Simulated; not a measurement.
# Mn2Si2Ce, r2SCAN: a self-consistent calculation at fixed positions

Program: an electronic-structure code (development build), plane waves with its own PAW datasets. The cell is a known structure type with other elements put in, at an estimated volume. It was generated, and needn't be a real material.

## Input

Lengths are in Å, energies in eV and positions fractional. Keys for the starting density, mixing and convergence are left out.

```yaml
crystal:
  lattice:
    - [0.0, 3.987478, 0.0]
    - [3.987478, 0.0, 0.0]
    - [1.993739, 1.993739, -4.882229]
  atoms:
    - { symbol: Mn, position: [0.75, 0.25, 0.5] }
    - { symbol: Mn, position: [0.25, 0.75, 0.5] }
    - { symbol: Si, position: [0.375, 0.375, 0.25] }
    - { symbol: Si, position: [0.625, 0.625, 0.75] }
    - { symbol: Ce, position: [0.0, 0.0, 0.0] }
kpoints:
  mp_grid: { grid: [5, 5, 4], shift: [0.0, 0.0, 0.5] }
magnetization:
  spin_polarized: false
scf:
  occupations: { method: fermi_dirac }
  lower_state_search: standard
hamiltonian:
  pseudopotentials: { kind: paw }
  xc: r2scan
basis:
  ecutwfc: 500
```

## Result

- Free energy: -15677.3755 eV per cell, -3135.4751 eV per atom (its zero depends on the PAW datasets)
- Energy extrapolated to zero smearing: -15677.2339 eV per cell
- Valence electrons: 50
- k-points at the start of the run: 30
- Spin: not polarised

Electrons near each atom are the smooth valence density's integral over a sphere (radii in Å: Mn 1.40, Si 1.40, Ce 1.40). The spheres may overlap, only waves up to 11 Å⁻¹ are summed, and the values aren't ionic charges.

| Atom | Electrons |
|---|---|
| Mn 1 | 14.96 |
| Mn 2 | 14.96 |
| Si 3 | 3.94 |
| Si 4 | 3.94 |
| Ce 5 | 9.37 |

Long-wave Fourier components of the smooth valence density, as its integral over the cell times exp(-iG·r), in electrons:

| h k l | d, Å | Re | Im |
|---|---|---|---|
| 0 0 1 | 4.882 | -17.9 | 0.00 |
| 0 1 0 | 3.692 | 3.66 | 0.00 |
| 0 1 1 | 3.692 | 3.66 | 0.00 |
| 1 0 0 | 3.692 | 3.66 | 0.00 |
| 1 0 1 | 3.692 | 3.66 | 0.00 |
| 1 1 1 | 2.820 | -14.2 | 0.00 |
| 1 -1 0 | 2.820 | -14.2 | 0.00 |
| 0 1 2 | 2.522 | 3.97 | 0.00 |
| 0 1 -1 | 2.522 | 3.97 | 0.00 |
| 1 0 2 | 2.522 | 3.97 | 0.00 |
| 1 0 -1 | 2.522 | 3.97 | 0.00 |
| 1 1 0 | 2.442 | 20.8 | 0.00 |
| 1 1 2 | 2.442 | 20.8 | 0.00 |
| 1 -1 1 | 2.442 | 20.8 | 0.00 |

This state isn't known to be the ground state.
